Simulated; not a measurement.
# Te6CaPd, revPBE: a self-consistent calculation at fixed positions

Program: an electronic-structure code (development build), plane waves with its own PAW datasets. The cell is a known structure type with other elements put in, then strained and with its atoms displaced. It was generated, and needn't be a real material.

## Input

Lengths are in Å, energies in eV and positions fractional. Keys for the starting density, mixing and convergence are left out.

```yaml
crystal:
  lattice:
    - [3.490516, 6.04617, -0.095311]
    - [-3.377614, 5.980986, -0.147358]
    - [0.009327, -4.135466, 6.258359]
  atoms:
    - { symbol: Te, position: [0.248162, 0.622084, 0.778374] }
    - { symbol: Te, position: [0.90882, 0.24576, 0.780925] }
    - { symbol: Te, position: [0.630627, 0.901346, 0.772369] }
    - { symbol: Te, position: [0.763375, 0.377151, 0.227308] }
    - { symbol: Te, position: [0.092605, 0.757162, 0.229521] }
    - { symbol: Te, position: [0.37724, 0.100006, 0.227343] }
    - { symbol: Ca, position: [0.493516, 0.502984, 0.49456] }
    - { symbol: Pd, position: [0.003837, 0.003222, 0.994676] }
kpoints:
  mp_grid: { grid: [3, 3, 3], shift: [0.0, 0.0, 0.0] }
magnetization:
  spin_polarized: false
scf:
  occupations: { method: cold, width: 0.1337 }
  lower_state_search: "off"
hamiltonian:
  pseudopotentials: { kind: paw }
  xc: revpbe
basis:
  ecutwfc: 420
```

## Result

- Free energy: -50714.3915 eV per cell, -6339.2989 eV per atom (its zero depends on the PAW datasets)
- Energy extrapolated to zero smearing: -50714.3830 eV per cell
- Valence electrons: 124
- k-points at the start of the run: 14
- Spin: not polarised

Electrons near each atom are the smooth valence density's integral over a sphere (radii in Å: Te 1.40, Ca 1.40, Pd 1.40). The spheres may overlap, only waves up to 11 Å⁻¹ are summed, and the values aren't ionic charges.

| Atom | Electrons |
|---|---|
| Te 1 | 14.03 |
| Te 2 | 14.03 |
| Te 3 | 14.06 |
| Te 4 | 14.02 |
| Te 5 | 14.00 |
| Te 6 | 14.07 |
| Ca 7 | 8.78 |
| Pd 8 | 17.77 |

Long-wave Fourier components of the smooth valence density, as its integral over the cell times exp(-iG·r), in electrons:

| h k l | d, Å | Re | Im |
|---|---|---|---|
| 0 0 1 | 6.173 | 20.4 | 0.02 |
| 1 1 -1 | 5.785 | 11.9 | -1.88 |
| 1 0 0 | 5.707 | 12.5 | -0.41 |
| 0 1 0 | 5.579 | 11.0 | -0.30 |
| 0 1 -1 | 5.061 | 30.2 | -1.62 |
| 1 0 -1 | 5.058 | 30.7 | -0.26 |
| 1 1 0 | 4.949 | 29.0 | -0.52 |
| 1 1 -2 | 3.742 | 15.5 | -3.42 |
| 1 0 1 | 3.656 | 15.0 | 0.20 |
| 0 1 1 | 3.587 | 13.6 | -0.33 |
| 2 1 -1 | 3.490 | -11.2 | 0.19 |
| 1 -1 0 | 3.433 | -9.90 | 0.94 |
| 1 2 -1 | 3.431 | -12.7 | -1.14 |
| 0 1 -2 | 3.188 | 4.88 | -0.18 |

This state isn't known to be the ground state.
